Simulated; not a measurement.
# B2Co3Hf, r2SCAN with spin-orbit coupling: a self-consistent calculation at fixed positions

Program: an electronic-structure code (development build), plane waves with its own PAW datasets. The cell is strained, with displaced atoms. It was generated, and needn't be a real material.

## Input

Lengths are in Å, energies in eV and positions fractional. Keys for the starting density, mixing and convergence are left out.

```yaml
crystal:
  lattice:
    - [2.505843, 4.421173, -0.010433]
    - [-2.356474, 4.334935, -0.015106]
    - [0.002931, -0.009249, 3.064005]
  atoms:
    - { symbol: B, position: [0.342073, 0.347491, 0.955992] }
    - { symbol: B, position: [0.678522, 0.642153, 0.991346] }
    - { symbol: Co, position: [0.53398, 0.455469, 0.542648] }
    - { symbol: Co, position: [0.400217, 0.056141, 0.447698] }
    - { symbol: Co, position: [0.989505, 0.513088, 0.534652] }
    - { symbol: Hf, position: [0.959952, 0.011294, 0.030512] }
kpoints:
  mp_grid: { grid: [4, 4, 6], shift: [0.0, 0.5, 0.5] }
magnetization:
  noncollinear: true
  spin_orbit: true
scf:
  occupations: { method: fermi_dirac, width: 0.0342 }
hamiltonian:
  pseudopotentials: { kind: paw_fr }
  xc: r2scan
basis:
  ecutwfc: 500
```

## Result

- Free energy: -31412.1130 eV per cell, -5235.3522 eV per atom (its zero depends on the PAW datasets)
- Energy extrapolated to zero smearing: -31412.1096 eV per cell
- Valence electrons: 83
- k-points at the start of the run: 48
- Spin: spinor wavefunctions, with every site's spin moment under 0.01 μB

Electrons near each atom are the smooth valence density's integral over a sphere (radii in Å: B 1.15, Co 1.39, Hf 1.40). The spheres may overlap, only waves up to 11 Å⁻¹ are summed, and the values aren't ionic charges.

| Atom | Electrons |
|---|---|
| B 1 | 3.28 |
| B 2 | 2.96 |
| Co 3 | 17.60 |
| Co 4 | 17.44 |
| Co 5 | 17.57 |
| Hf 6 | 24.00 |

Long-wave Fourier components of the smooth valence density, as its integral over the cell times exp(-iG·r), in electrons:

| h k l | d, Å | Re | Im |
|---|---|---|---|
| 1 1 0 | 4.376 | 4.94 | 1.10 |
| 1 0 0 | 4.313 | 6.76 | 0.87 |
| 0 1 0 | 4.188 | 3.52 | -9.41 |
| 0 0 1 | 3.064 | -16.9 | -0.80 |
| 2 1 0 | 2.541 | 0.14 | 16.3 |
| 1 1 -1 | 2.517 | 25.4 | 3.56 |
| 1 1 1 | 2.503 | 23.4 | 5.82 |
| 1 0 -1 | 2.499 | 23.8 | 7.53 |
| 1 0 1 | 2.497 | 19.6 | 6.53 |
| 0 1 -1 | 2.478 | 25.6 | 16.6 |
| 0 1 1 | 2.467 | 24.2 | -7.11 |
| 1 2 0 | 2.464 | 6.03 | -2.43 |
| 1 -1 0 | 2.430 | 8.34 | -11.7 |
| 2 2 0 | 2.188 | 40.9 | 11.1 |

This state isn't known to be the ground state.
